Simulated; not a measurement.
# BrBa2O6Tb, PBE: a self-consistent calculation at fixed positions

Program: an electronic-structure code (development build), plane waves with its own PAW datasets. The cell is a slab in vacuum. It was generated, and needn't be a real material.

## Input

Lengths are in Å, energies in eV and positions fractional. Keys for the starting density, mixing and convergence are left out.

```yaml
crystal:
  lattice:
    - [6.056699, 0.0, 0.0]
    - [-3.121836, 5.086039, 0.0]
    - [0.0, 0.0, 16.059602]
  atoms:
    - { symbol: Br, position: [0.809972, 0.250689, 0.189198] }
    - { symbol: Ba, position: [0.502448, 0.638958, 0.274062] }
    - { symbol: Ba, position: [0.133343, 0.913664, 0.114953] }
    - { symbol: O, position: [0.138159, 0.391826, 0.111186] }
    - { symbol: O, position: [0.970354, 0.593623, 0.259281] }
    - { symbol: O, position: [0.492726, 0.099842, 0.256924] }
    - { symbol: O, position: [0.637718, 0.950212, 0.113683] }
    - { symbol: O, position: [0.98843, 0.112458, 0.259065] }
    - { symbol: O, position: [0.660713, 0.381616, 0.113452] }
    - { symbol: Tb, position: [0.461819, 0.545854, 0.040444] }
kpoints:
  mp_grid: { grid: [4, 4, 1], shift: [0.0, 0.5, 0.0] }
magnetization:
  spin_polarized: false
scf:
  occupations: { method: fermi_dirac }
  lower_state_search: "off"
hamiltonian:
  pseudopotentials: { kind: paw }
  xc: pbe
basis:
  ecutwfc: 420
```

## Result

- Free energy: -28022.8960 eV per cell, -2802.2896 eV per atom (its zero depends on the PAW datasets)
- Energy extrapolated to zero smearing: -28022.4397 eV per cell
- Valence electrons: 82
- k-points at the start of the run: 8
- Spin: not polarised

Electrons near each atom are the smooth valence density's integral over a sphere (radii in Å: Br 1.40, Ba 1.40, O 0.95, Tb 1.40). The spheres may overlap, only waves up to 11 Å⁻¹ are summed, and the values aren't ionic charges.

| Atom | Electrons |
|---|---|
| Br 1 | 6.68 |
| Ba 2 | 7.30 |
| Ba 3 | 7.35 |
| O 4 | 5.64 |
| O 5 | 5.45 |
| O 6 | 5.49 |
| O 7 | 5.59 |
| O 8 | 5.49 |
| O 9 | 5.64 |
| Tb 10 | 17.14 |

Long-wave Fourier components of the smooth valence density, as its integral over the cell times exp(-iG·r), in electrons:

| h k l | d, Å | Re | Im |
|---|---|---|---|
| 0 0 1 | 16.060 | 38.7 | -56.4 |
| 0 0 2 | 8.030 | -11.1 | -34.0 |
| 0 0 3 | 5.353 | -0.03 | -6.22 |
| 1 -1 0 | 5.246 | 6.73 | 9.83 |
| 1 0 0 | 5.162 | -12.7 | 1.95 |
| 0 1 0 | 5.086 | -12.3 | -1.51 |
| 1 -1 1 | 4.987 | 13.2 | 9.14 |
| 1 -1 -1 | 4.987 | 5.22 | 4.68 |
| 1 0 1 | 4.914 | -7.97 | 0.09 |
| 1 0 -1 | 4.914 | -16.5 | -4.03 |
| 0 1 1 | 4.849 | -15.6 | 2.15 |
| 0 1 -1 | 4.849 | -8.47 | -1.82 |
| 1 -1 2 | 4.392 | 17.1 | 3.85 |
| 1 -1 -2 | 4.392 | 10.9 | 5.56 |

This state isn't known to be the ground state.
